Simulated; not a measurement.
# P2Te2Au2, revPBE0: a self-consistent calculation at fixed positions

Program: an electronic-structure code (development build), plane waves with its own PAW datasets. The cell is a known structure type with other elements put in, at an estimated volume. It was generated, and needn't be a real material.

## Input

Lengths are in Å, energies in eV and positions fractional. Keys for the starting density, mixing and convergence are left out.

```yaml
crystal:
  lattice:
    - [0.0, 3.956382, 0.0]
    - [3.956382, 0.0, 0.0]
    - [1.978191, 1.978191, -8.2148]
  atoms:
    - { symbol: P, position: [0.5, 0.0, 0.0] }
    - { symbol: P, position: [0.0, 0.5, 0.0] }
    - { symbol: Te, position: [0.3095, 0.3095, 0.381] }
    - { symbol: Te, position: [0.6905, 0.6905, 0.619] }
    - { symbol: Au, position: [0.1145, 0.1145, 0.771] }
    - { symbol: Au, position: [0.8855, 0.8855, 0.229] }
kpoints:
  mp_grid: { grid: [3, 3, 2], shift: [0, 0, 0] }
magnetization:
  spin_polarized: false
scf:
  occupations: { method: fermi_dirac }
hamiltonian:
  pseudopotentials: { kind: paw }
  xc: revpbe0
basis:
  ecutwfc: 420
```

## Result

The hybrid ran on the mesh above. Its free energy and density were then corrected to a 5×5×3 mesh, by adding the change that a revPBE run showed between the two meshes.

- Free energy: -41802.7486 eV per cell, -6967.1248 eV per atom (its zero depends on the PAW datasets)
- Valence electrons: 80
- k-points at the start of the run: 8
- Spin: not polarised

Electrons near each atom are the smooth valence density's integral over a sphere (radii in Å: P 1.39, Te 1.40, Au 1.40). The spheres may overlap, only waves up to 11 Å⁻¹ are summed, and the values aren't ionic charges.

| Atom | Electrons |
|---|---|
| P 1 | 4.16 |
| P 2 | 4.16 |
| Te 3 | 13.92 |
| Te 4 | 13.92 |
| Au 5 | 17.81 |
| Au 6 | 17.81 |

Long-wave Fourier components of the smooth valence density, as its integral over the cell times exp(-iG·r), in electrons:

| h k l | d, Å | Re | Im |
|---|---|---|---|
| 0 0 1 | 8.215 | -8.20 | 0.00 |
| 0 0 2 | 4.107 | -20.6 | 0.00 |
| 0 1 0 | 3.846 | 12.8 | 0.00 |
| 0 1 1 | 3.846 | 12.8 | 0.00 |
| 1 0 0 | 3.846 | 12.8 | 0.00 |
| 1 0 1 | 3.846 | 12.8 | 0.00 |
| 0 1 2 | 3.207 | 4.02 | 0.00 |
| 0 1 -1 | 3.207 | 4.01 | 0.00 |
| 1 0 2 | 3.207 | 4.02 | 0.00 |
| 1 0 -1 | 3.207 | 4.01 | 0.00 |
| 1 1 1 | 2.798 | 36.7 | 0.00 |
| 1 -1 0 | 2.798 | 36.6 | 0.00 |
| 0 0 3 | 2.738 | 4.94 | 0.00 |
| 1 1 0 | 2.648 | -11.8 | 0.00 |

This state isn't known to be the ground state.
